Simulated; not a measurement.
# Zn4Ni4NdBi, r2SCAN: a self-consistent calculation at fixed positions

Program: an electronic-structure code (development build), plane waves with its own PAW datasets. The cell is a stack of two films. It was generated, and needn't be a real material.

## Input

Lengths are in Å, energies in eV and positions fractional. Keys for the starting density, mixing and convergence are left out.

```yaml
crystal:
  lattice:
    - [4.352541, 0.067208, 0.058898]
    - [-2.234474, -3.716902, -0.089958]
    - [0.211377, 0.250754, 15.429656]
  atoms:
    - { symbol: Zn, position: [0.201202, 0.921707, 0.10299] }
    - { symbol: Zn, position: [0.882304, 0.197163, 0.285758] }
    - { symbol: Zn, position: [0.461614, 0.532726, 0.456535] }
    - { symbol: Zn, position: [0.231043, 0.911449, 0.630639] }
    - { symbol: Ni, position: [0.557228, 0.637082, 0.076511] }
    - { symbol: Ni, position: [0.184492, 0.855827, 0.233713] }
    - { symbol: Ni, position: [0.842562, 0.225954, 0.409806] }
    - { symbol: Ni, position: [0.550212, 0.58988, 0.583369] }
    - { symbol: Nd, position: [0.657556, 0.01886, 0.763447] }
    - { symbol: Bi, position: [0.309563, 0.264263, 0.905492] }
kpoints:
  mp_grid: { grid: [5, 5, 2], shift: [0.5, 0.0, 0.0] }
magnetization:
  spin_polarized: false
scf:
  occupations: { method: fermi_dirac }
  lower_state_search: standard
hamiltonian:
  pseudopotentials: { kind: paw }
  xc: r2scan
basis:
  ecutwfc: 500
```

## Result

- Free energy: -56427.8632 eV per cell, -5642.7863 eV per atom (its zero depends on the PAW datasets)
- Energy extrapolated to zero smearing: -56427.5701 eV per cell
- Valence electrons: 149
- k-points at the start of the run: 26
- Spin: not polarised

Electrons near each atom are the smooth valence density's integral over a sphere (radii in Å: Zn 1.40, Ni 1.38, Nd 1.40, Bi 1.40). The spheres may overlap, only waves up to 11 Å⁻¹ are summed, and the values aren't ionic charges.

| Atom | Electrons |
|---|---|
| Zn 1 | 11.50 |
| Zn 2 | 11.68 |
| Zn 3 | 11.55 |
| Zn 4 | 11.24 |
| Ni 5 | 17.19 |
| Ni 6 | 17.50 |
| Ni 7 | 17.69 |
| Ni 8 | 17.67 |
| Nd 9 | 11.50 |
| Bi 10 | 12.83 |

Long-wave Fourier components of the smooth valence density, as its integral over the cell times exp(-iG·r), in electrons:

| h k l | d, Å | Re | Im |
|---|---|---|---|
| 0 0 1 | 15.419 | -12.2 | -18.2 |
| 0 0 2 | 7.710 | 3.72 | -13.7 |
| 0 0 3 | 5.140 | -2.04 | -1.49 |
| 0 0 4 | 3.855 | -15.2 | -8.10 |
| 1 -1 0 | 3.796 | 12.5 | 6.30 |
| 1 -1 1 | 3.720 | 8.05 | -2.13 |
| 1 0 0 | 3.696 | -20.1 | -7.64 |
| 0 1 0 | 3.680 | 6.43 | 8.07 |
| 1 -1 -1 | 3.652 | 9.50 | -29.0 |
| 0 1 -1 | 3.606 | 8.28 | 13.1 |
| 1 0 1 | 3.599 | -2.42 | -40.1 |
| 1 0 -1 | 3.589 | 0.57 | 4.49 |
| 0 1 1 | 3.554 | 12.6 | 4.68 |
| 1 -1 2 | 3.460 | 11.0 | -5.81 |

This state isn't known to be the ground state.
